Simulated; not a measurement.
# SnB2N6Mg, PBE: a self-consistent calculation at fixed positions

Program: an electronic-structure code (development build), plane waves with its own PAW datasets. The cell is a known structure type with other elements put in, then strained and with its atoms displaced. It was generated, and needn't be a real material.

## Input

Lengths are in Å, energies in eV and positions fractional. Keys for the starting density, mixing and convergence are left out.

```yaml
crystal:
  lattice:
    - [2.375457, 4.11931, 0.000572]
    - [-2.3884, 4.126783, -0.001978]
    - [-2.38139, 1.377223, 5.027466]
  atoms:
    - { symbol: Sn, position: [0.520248, 0.963994, 0.499111] }
    - { symbol: B, position: [0.275549, 0.465236, 0.825429] }
    - { symbol: B, position: [0.735342, 0.55694, 0.19222] }
    - { symbol: "N", position: [0.5348, 0.221335, 0.740027] }
    - { symbol: "N", position: [0.243865, 0.810407, 0.747054] }
    - { symbol: "N", position: [0.99762, 0.485111, 0.72303] }
    - { symbol: "N", position: [0.451132, 0.768044, 0.251334] }
    - { symbol: "N", position: [0.749075, 0.237506, 0.256936] }
    - { symbol: "N", position: [0.008314, 0.504474, 0.280884] }
    - { symbol: Mg, position: [0.015536, 0.005776, 0.992993] }
kpoints:
  mp_grid: { grid: [5, 5, 4], shift: [0.5, 0.5, 0.0] }
magnetization:
  spin_polarized: false
scf:
  occupations: { method: fermi_dirac }
  lower_state_search: "off"
hamiltonian:
  pseudopotentials: { kind: paw }
  xc: pbe
total_charge: 1
basis:
  ecutwfc: 420
```

## Result

- Free energy: -10563.6341 eV per cell, -1056.3634 eV per atom (its zero depends on the PAW datasets)
- Energy extrapolated to zero smearing: -10563.5315 eV per cell
- Valence electrons: 59
- k-points at the start of the run: 51
- Spin: not polarised

Electrons near each atom are the smooth valence density's integral over a sphere (radii in Å: Sn 1.40, B 1.15, N 1.02, Mg 1.40). The spheres may overlap, only waves up to 11 Å⁻¹ are summed, and the values aren't ionic charges.

| Atom | Electrons |
|---|---|
| Sn 1 | 12.49 |
| B 2 | 4.58 |
| B 3 | 5.55 |
| N 4 | 4.73 |
| N 5 | 4.88 |
| N 6 | 4.90 |
| N 7 | 4.95 |
| N 8 | 4.83 |
| N 9 | 4.98 |
| Mg 10 | 9.59 |

Long-wave Fourier components of the smooth valence density, as its integral over the cell times exp(-iG·r), in electrons:

| h k l | d, Å | Re | Im |
|---|---|---|---|
| 0 0 1 | 5.029 | -3.00 | 0.22 |
| 0 1 1 | 3.983 | 0.06 | -0.27 |
| 1 1 0 | 3.978 | -1.67 | -3.12 |
| 1 0 0 | 3.975 | -1.78 | -0.06 |
| 0 1 0 | 3.625 | 8.84 | 1.66 |
| 1 1 1 | 3.617 | 9.66 | -0.19 |
| 1 0 -1 | 3.614 | 7.16 | -2.63 |
| 0 1 2 | 2.784 | 19.6 | 1.83 |
| 1 1 -1 | 2.783 | 21.5 | -0.24 |
| 1 0 1 | 2.783 | 19.9 | -1.41 |
| 0 0 2 | 2.514 | -4.59 | 0.76 |
| 0 1 -1 | 2.438 | -0.81 | -2.78 |
| 1 1 2 | 2.435 | -1.98 | 0.02 |
| 1 0 -2 | 2.433 | -1.34 | -0.45 |

This state isn't known to be the ground state.
